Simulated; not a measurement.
# Ga2MnCo, PBE: a self-consistent calculation at fixed positions

Program: an electronic-structure code (development build), plane waves with its own PAW datasets. The cell is a known structure type with other elements put in, at an estimated volume, with no exact symmetry. It was generated, and needn't be a real material.

## Input

Lengths are in Å, energies in eV and positions fractional. Keys for the starting density, mixing and convergence are left out.

```yaml
crystal:
  lattice:
    - [-0.153819, 3.06983, 2.953042]
    - [2.766469, 0.015019, 2.784204]
    - [2.725345, 2.859868, 0.056143]
  atoms:
    - { symbol: Ga, position: [0.260882, 0.252393, 0.250606] }
    - { symbol: Ga, position: [0.738099, 0.764887, 0.735465] }
    - { symbol: Mn, position: [0.56186, 0.445508, 0.536268], spin: 4.19, spin_axis: [0.0, 0.0, 1.0] }
    - { symbol: Co, position: [0.999896, 0.031538, 0.034292], spin: 2.79, spin_axis: [0.25356, 0.0, 0.96732] }
kpoints:
  mp_grid: { grid: [5, 6, 6], shift: [0.5, 0.5, 0.5] }
magnetization:
  noncollinear: true
  spin_orbit: false
scf:
  occupations: { method: fermi_dirac, width: 0.0874 }
hamiltonian:
  pseudopotentials: { kind: paw }
  xc: pbe
basis:
  ecutwfc: 420
```

## Result

The moments were held by a constraint that the input above leaves out: spin_locking {"lock_directions": true}.

- Free energy: -16590.4524 eV per cell, -4147.6131 eV per atom (its zero depends on the PAW datasets)
- Energy extrapolated to zero smearing: -16590.4028 eV per cell
- Valence electrons: 58
- k-points at the start of the run: 90
- Spin: spinor wavefunctions
- Total spin moment of the cell: about (0.0, 0.0, 2.0) μB

Electrons near each atom are the smooth valence density's integral over a sphere (radii in Å: Ga 1.40, Mn 1.40, Co 1.39). The spheres may overlap, only waves up to 11 Å⁻¹ are summed, and the values aren't ionic charges. The spin moments are the program's own, under a smooth weight round each atom that overlaps its neighbours', so an atom can show some of a neighbour's spin and they needn't add up to the total.

| Atom | Electrons | Spin moment (x, y, z), μB |
|---|---|---|
| Ga 1 | 12.62 | 0.00, 0.00, 0.01 |
| Ga 2 | 12.76 | 0.00, 0.00, 0.03 |
| Mn 3 | 15.06 | 0.00, 0.00, 1.81 |
| Co 4 | 17.14 | 0.04, 0.00, 0.15 |

Long-wave Fourier components of the smooth valence density, as its integral over the cell times exp(-iG·r), in electrons:

| h k l | d, Å | Re | Im |
|---|---|---|---|
| 1 0 0 | 3.519 | 1.64 | 4.38 |
| 1 1 1 | 3.277 | 3.01 | -2.35 |
| 0 1 0 | 3.256 | 3.34 | -6.39 |
| 0 0 1 | 3.200 | 1.29 | -0.36 |
| 1 0 1 | 2.946 | 2.81 | -9.60 |
| 1 1 0 | 2.833 | 4.51 | -1.97 |
| 0 1 1 | 2.817 | 3.61 | -3.62 |
| 2 1 1 | 2.124 | 29.8 | -9.00 |
| 1 -1 0 | 2.106 | 29.9 | -2.47 |
| 1 0 -1 | 2.034 | 31.0 | 0.29 |
| 1 1 2 | 1.973 | 27.6 | -8.58 |
| 0 1 -1 | 1.969 | 29.1 | 2.78 |
| 1 2 1 | 1.962 | 28.5 | -5.73 |
| 2 0 1 | 1.843 | 7.46 | 4.06 |
